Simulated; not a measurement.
# ScRu4Al8, r2SCAN: a self-consistent calculation at fixed positions

Program: an electronic-structure code (development build), plane waves with its own PAW datasets. The cell is a known structure type with other elements put in, then strained and with its atoms displaced. It was generated, and needn't be a real material.

## Input

Lengths are in Å, energies in eV and positions fractional. Keys for the starting density, mixing and convergence are left out.

```yaml
crystal:
  lattice:
    - [-0.007532, 0.002622, 5.02032]
    - [4.322466, -4.360496, 2.501362]
    - [4.323061, 4.35356, -2.514415]
  atoms:
    - { symbol: Sc, position: [0.014816, 0.990428, 0.006323] }
    - { symbol: Ru, position: [0.487972, 0.011705, 0.54697] }
    - { symbol: Ru, position: [0.490074, 0.519259, 0.978096] }
    - { symbol: Ru, position: [0.997729, 0.96689, 0.461657] }
    - { symbol: Ru, position: [0.977186, 0.527757, 0.030632] }
    - { symbol: Al, position: [0.498253, 0.76871, 0.787952] }
    - { symbol: Al, position: [0.273375, 0.213976, 0.78202] }
    - { symbol: Al, position: [0.451162, 0.239436, 0.247718] }
    - { symbol: Al, position: [0.711207, 0.784555, 0.199644] }
    - { symbol: Al, position: [0.013789, 0.346417, 0.348288] }
    - { symbol: Al, position: [0.370832, 0.642284, 0.340154] }
    - { symbol: Al, position: [0.960148, 0.703238, 0.665363] }
    - { symbol: Al, position: [0.682912, 0.363659, 0.661336] }
kpoints:
  mp_grid: { grid: [4, 3, 3], shift: [0.0, 0.0, 0.0] }
magnetization:
  spin_polarized: false
scf:
  occupations: { method: cold, width: 0.1013 }
  lower_state_search: "off"
hamiltonian:
  pseudopotentials: { kind: paw }
  xc: r2scan
basis:
  ecutwfc: 500
```

## Result

- Free energy: -30029.7658 eV per cell, -2309.9820 eV per atom (its zero depends on the PAW datasets)
- Energy extrapolated to zero smearing: -30029.7675 eV per cell
- Valence electrons: 99
- k-points at the start of the run: 19
- Spin: not polarised

Electrons near each atom are the smooth valence density's integral over a sphere (radii in Å: Sc 1.40, Ru 1.40, Al 1.40). The spheres may overlap, only waves up to 11 Å⁻¹ are summed, and the values aren't ionic charges.

| Atom | Electrons |
|---|---|
| Sc 1 | 9.49 |
| Ru 2 | 15.73 |
| Ru 3 | 15.72 |
| Ru 4 | 15.61 |
| Ru 5 | 15.85 |
| Al 6 | 3.03 |
| Al 7 | 2.62 |
| Al 8 | 2.56 |
| Al 9 | 3.04 |
| Al 10 | 2.40 |
| Al 11 | 2.52 |
| Al 12 | 2.54 |
| Al 13 | 2.39 |

Long-wave Fourier components of the smooth valence density, as its integral over the cell times exp(-iG·r), in electrons:

| h k l | d, Å | Re | Im |
|---|---|---|---|
| 0 1 0 | 6.143 | 6.21 | 6.99 |
| 0 0 1 | 6.133 | 7.10 | -0.28 |
| 0 1 -1 | 4.358 | -39.1 | 1.56 |
| 1 0 0 | 4.352 | 5.91 | -0.50 |
| 1 1 -1 | 4.348 | 5.05 | -0.99 |
| 1 0 -1 | 4.347 | 5.88 | 11.5 |
| 1 1 0 | 4.336 | 5.42 | 1.57 |
| 0 1 1 | 4.323 | -37.5 | 4.38 |
| 1 -1 0 | 3.080 | 7.25 | -5.66 |
| 1 1 -2 | 3.075 | 7.96 | -14.7 |
| 1 0 1 | 3.074 | 6.14 | -7.99 |
| 1 2 -1 | 3.074 | 6.96 | 3.85 |
| 1 -1 -1 | 3.072 | 7.02 | 3.67 |
| 0 2 0 | 3.072 | 41.0 | -2.18 |

This state isn't known to be the ground state.
